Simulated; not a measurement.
# Bi2O4Br2F2, a composed functional: a self-consistent calculation at fixed positions

Program: an electronic-structure code (development build), plane waves with its own PAW datasets. The cell is a known structure type with other elements put in, at an estimated volume. It was generated, and needn't be a real material.

## Input

Lengths are in Å, energies in eV and positions fractional. Keys for the starting density, mixing and convergence are left out.

```yaml
crystal:
  lattice:
    - [5.44502, 0.0, 0.0]
    - [2.72251, -6.053662, 0.0]
    - [0.0, 0.0, -5.330221]
  atoms:
    - { symbol: Bi, position: [0.0796, 0.8408, 0.75] }
    - { symbol: Bi, position: [0.9204, 0.1592, 0.25] }
    - { symbol: O, position: [0.247, 0.0, 0.0] }
    - { symbol: O, position: [0.753, 0.0, 0.5] }
    - { symbol: O, position: [0.753, 0.0, 0.0] }
    - { symbol: O, position: [0.247, 0.0, 0.5] }
    - { symbol: Br, position: [0.7456, 0.5088, 0.75] }
    - { symbol: Br, position: [0.2544, 0.4912, 0.25] }
    - { symbol: F, position: [0.3943, 0.2114, 0.75] }
    - { symbol: F, position: [0.6057, 0.7886, 0.25] }
kpoints:
  mp_grid: { grid: [4, 3, 4], shift: [0.5, 0.0, 0.0] }
magnetization:
  spin_polarized: false
scf:
  occupations: { method: fermi_dirac }
  lower_state_search: "off"
hamiltonian:
  pseudopotentials: { kind: paw }
  xc:
    exchange: { pbe: { weight: 1.0, kappa: 0.672, mu: 0.1838 } }
    correlation: { pbe: { weight: 1.0, beta: 0.0413 } }
basis:
  ecutwfc: 420
```

## Result

- Free energy: -34103.6515 eV per cell, -3410.3652 eV per atom (its zero depends on the PAW datasets)
- Energy extrapolated to zero smearing: -34103.3815 eV per cell
- Valence electrons: 82
- k-points at the start of the run: 18
- Spin: not polarised

Electrons near each atom are the smooth valence density's integral over a sphere (radii in Å: Bi 1.40, O 0.95, Br 1.40, F 0.96). The spheres may overlap, only waves up to 11 Å⁻¹ are summed, and the values aren't ionic charges.

| Atom | Electrons |
|---|---|
| Bi 1 | 12.91 |
| Bi 2 | 12.91 |
| O 3 | 5.49 |
| O 4 | 5.49 |
| O 5 | 5.49 |
| O 6 | 5.49 |
| Br 7 | 5.84 |
| Br 8 | 5.84 |
| F 9 | 6.41 |
| F 10 | 6.41 |

Long-wave Fourier components of the smooth valence density, as its integral over the cell times exp(-iG·r), in electrons:

| h k l | d, Å | Re | Im |
|---|---|---|---|
| 0 1 0 | 6.054 | 27.6 | 0.00 |
| 1 0 0 | 4.966 | 9.67 | 0.00 |
| 1 1 0 | 4.966 | 9.67 | 0.00 |
| 0 1 1 | 4.000 | -5.27 | 0.00 |
| 0 1 -1 | 4.000 | 5.27 | 0.00 |
| 1 0 1 | 3.633 | 8.66 | 0.00 |
| 1 0 -1 | 3.633 | -8.66 | 0.00 |
| 1 1 1 | 3.633 | -8.66 | 0.00 |
| 1 1 -1 | 3.633 | 8.66 | 0.00 |
| 1 2 0 | 3.242 | 6.65 | 0.00 |
| 1 -1 0 | 3.242 | 6.65 | 0.00 |
| 0 2 0 | 3.027 | 7.11 | 0.00 |
| 1 2 1 | 2.770 | -28.4 | 0.00 |
| 1 2 -1 | 2.770 | 28.4 | 0.00 |

This state isn't known to be the ground state.
